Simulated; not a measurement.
# In4Sr2As4, a composed functional: a self-consistent calculation at fixed positions

Program: an electronic-structure code (development build), plane waves with its own PAW datasets. The cell is strained, with displaced atoms. It was generated, and needn't be a real material.

## Input

Lengths are in Å, energies in eV and positions fractional. Keys for the starting density, mixing and convergence are left out.

```yaml
crystal:
  lattice:
    - [2.113167, 3.607769, -0.032247]
    - [-2.221434, 3.670277, -0.008019]
    - [-0.103921, -0.099713, 18.052186]
  atoms:
    - { symbol: In, position: [0.330045, 0.428839, 0.174487] }
    - { symbol: In, position: [0.696235, 0.660073, 0.667917] }
    - { symbol: In, position: [0.322335, 0.37688, 0.321626] }
    - { symbol: In, position: [0.671906, 0.761519, 0.816065] }
    - { symbol: Sr, position: [0.050582, 0.921134, 0.988556] }
    - { symbol: Sr, position: [0.02476, 0.945733, 0.511586] }
    - { symbol: As, position: [0.352724, 0.244165, 0.618005] }
    - { symbol: As, position: [0.579182, 0.726972, 0.128336] }
    - { symbol: As, position: [0.379913, 0.255457, 0.884933] }
    - { symbol: As, position: [0.633805, 0.674978, 0.381639] }
kpoints:
  mp_grid: { grid: [3, 3, 1], shift: [0, 0, 0] }
magnetization:
  spin_polarized: false
scf:
  occupations: { method: cold, width: 0.0588 }
hamiltonian:
  pseudopotentials: { kind: paw }
  xc: { preset: r2scan0, exx: 0.089 }
basis:
  ecutwfc: 500
```

## Result

The hybrid ran on the mesh above. Its free energy and density were then corrected to a 5×5×1 mesh, by adding the change that an r2SCAN run showed between the two meshes.

- Free energy: -49018.2655 eV per cell, -4901.8265 eV per atom (its zero depends on the PAW datasets)
- Valence electrons: 132
- k-points at the start of the run: 5
- Spin: not polarised

Electrons near each atom are the smooth valence density's integral over a sphere (radii in Å: In 1.40, Sr 1.40, As 1.40). The spheres may overlap, only waves up to 11 Å⁻¹ are summed, and the values aren't ionic charges.

| Atom | Electrons |
|---|---|
| In 1 | 11.74 |
| In 2 | 11.60 |
| In 3 | 11.54 |
| In 4 | 11.60 |
| Sr 5 | 8.02 |
| Sr 6 | 8.02 |
| As 7 | 14.32 |
| As 8 | 14.39 |
| As 9 | 14.35 |
| As 10 | 14.16 |

Long-wave Fourier components of the smooth valence density, as the integral over the cell of the density times exp(-iG·r), in electrons:

| h k l | d, Å | Re | Im |
|---|---|---|---|
| 0 0 1 | 18.050 | -1.34 | 0.38 |
| 0 0 2 | 9.025 | -7.70 | -1.85 |
| 0 0 3 | 6.017 | -0.83 | 5.85 |
| 0 0 4 | 4.513 | -47.0 | 2.62 |
| 0 1 0 | 3.772 | -15.0 | 9.60 |
| 0 1 1 | 3.695 | 10.1 | 16.5 |
| 0 1 -1 | 3.689 | -3.15 | -12.9 |
| 1 0 0 | 3.676 | -37.2 | -5.24 |
| 1 1 0 | 3.638 | -29.6 | 2.30 |
| 1 0 -1 | 3.613 | 3.83 | -7.46 |
| 0 0 5 | 3.610 | 3.97 | 7.82 |
| 1 0 1 | 3.591 | -10.2 | 0.38 |
| 1 1 -1 | 3.574 | 3.07 | 18.9 |
| 1 1 1 | 3.558 | 1.81 | -10.4 |

This state isn't known to be the ground state.
